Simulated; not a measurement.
# As4Er2Pt7, r2SCAN: a self-consistent calculation at fixed positions

Program: an electronic-structure code (development build), plane waves with its own PAW datasets. The cell is a crystal's, with a point defect. It was generated, and needn't be a real material.

## Input

Lengths are in Å, energies in eV and positions fractional. Keys for the starting density, mixing and convergence are left out.

```yaml
crystal:
  lattice:
    - [7.691552, 0.014322, -0.047762]
    - [0.014322, 7.737165, 0.036107]
    - [-0.024869, 0.0188, 4.104269]
  atoms:
    - { symbol: As, position: [0.234661, 0.781779, 0.988723] }
    - { symbol: As, position: [0.730394, 0.714636, 0.457378] }
    - { symbol: As, position: [0.783035, 0.216384, 0.039749] }
    - { symbol: As, position: [0.292083, 0.264101, 0.465123] }
    - { symbol: Er, position: [0.976047, 0.980502, 0.417259] }
    - { symbol: Er, position: [0.507247, 0.480871, 0.947609] }
    - { symbol: Pt, position: [0.410866, 0.070102, 0.969586] }
    - { symbol: Pt, position: [0.395112, 0.848705, 0.49814] }
    - { symbol: Pt, position: [0.652818, 0.902806, 0.952013] }
    - { symbol: Pt, position: [0.590258, 0.117418, 0.44841] }
    - { symbol: Pt, position: [0.839912, 0.381748, 0.51897] }
    - { symbol: Pt, position: [0.887894, 0.621071, 0.952875] }
    - { symbol: Pt, position: [0.017726, 0.334513, 0.954872] }
kpoints:
  mp_grid: { grid: [3, 3, 5], shift: [0.0, 0.0, 0.0] }
magnetization:
  spin_polarized: false
scf:
  occupations: { method: fermi_dirac }
  lower_state_search: standard
hamiltonian:
  pseudopotentials: { kind: paw }
  xc: r2scan
basis:
  ecutwfc: 500
```

## Result

- Free energy: -131410.3433 eV per cell, -10108.4879 eV per atom (its zero depends on the PAW datasets)
- Energy extrapolated to zero smearing: -131409.8932 eV per cell
- Valence electrons: 230
- k-points at the start of the run: 23
- Spin: not polarised

Electrons near each atom are the smooth valence density's integral over a sphere (radii in Å: As 1.40, Er 1.40, Pt 1.40). The spheres may overlap, only waves up to 11 Å⁻¹ are summed, and the values aren't ionic charges.

| Atom | Electrons |
|---|---|
| As 1 | 14.22 |
| As 2 | 14.42 |
| As 3 | 15.31 |
| As 4 | 14.05 |
| Er 5 | 19.96 |
| Er 6 | 19.91 |
| Pt 7 | 17.60 |
| Pt 8 | 17.25 |
| Pt 9 | 17.49 |
| Pt 10 | 17.53 |
| Pt 11 | 17.52 |
| Pt 12 | 17.25 |
| Pt 13 | 17.72 |

Long-wave Fourier components of the smooth valence density, as its integral over the cell times exp(-iG·r), in electrons:

| h k l | d, Å | Re | Im |
|---|---|---|---|
| 0 1 0 | 7.737 | 19.2 | -9.46 |
| 1 0 0 | 7.691 | -13.9 | 30.5 |
| 1 1 0 | 5.465 | -16.2 | -18.2 |
| 1 -1 0 | 5.444 | -21.7 | -5.66 |
| 0 0 1 | 4.104 | 14.0 | 0.69 |
| 0 2 0 | 3.868 | -5.47 | 17.8 |
| 2 0 0 | 3.845 | 8.70 | 31.0 |
| 0 1 1 | 3.639 | -25.6 | -13.2 |
| 1 0 -1 | 3.639 | -6.47 | 4.77 |
| 0 1 -1 | 3.612 | -18.3 | 19.0 |
| 1 0 1 | 3.602 | -2.40 | -7.74 |
| 1 2 0 | 3.461 | 1.43 | 18.1 |
| 1 -2 0 | 3.451 | -23.1 | -1.73 |
| 2 1 0 | 3.449 | 6.32 | -22.3 |

This state isn't known to be the ground state.
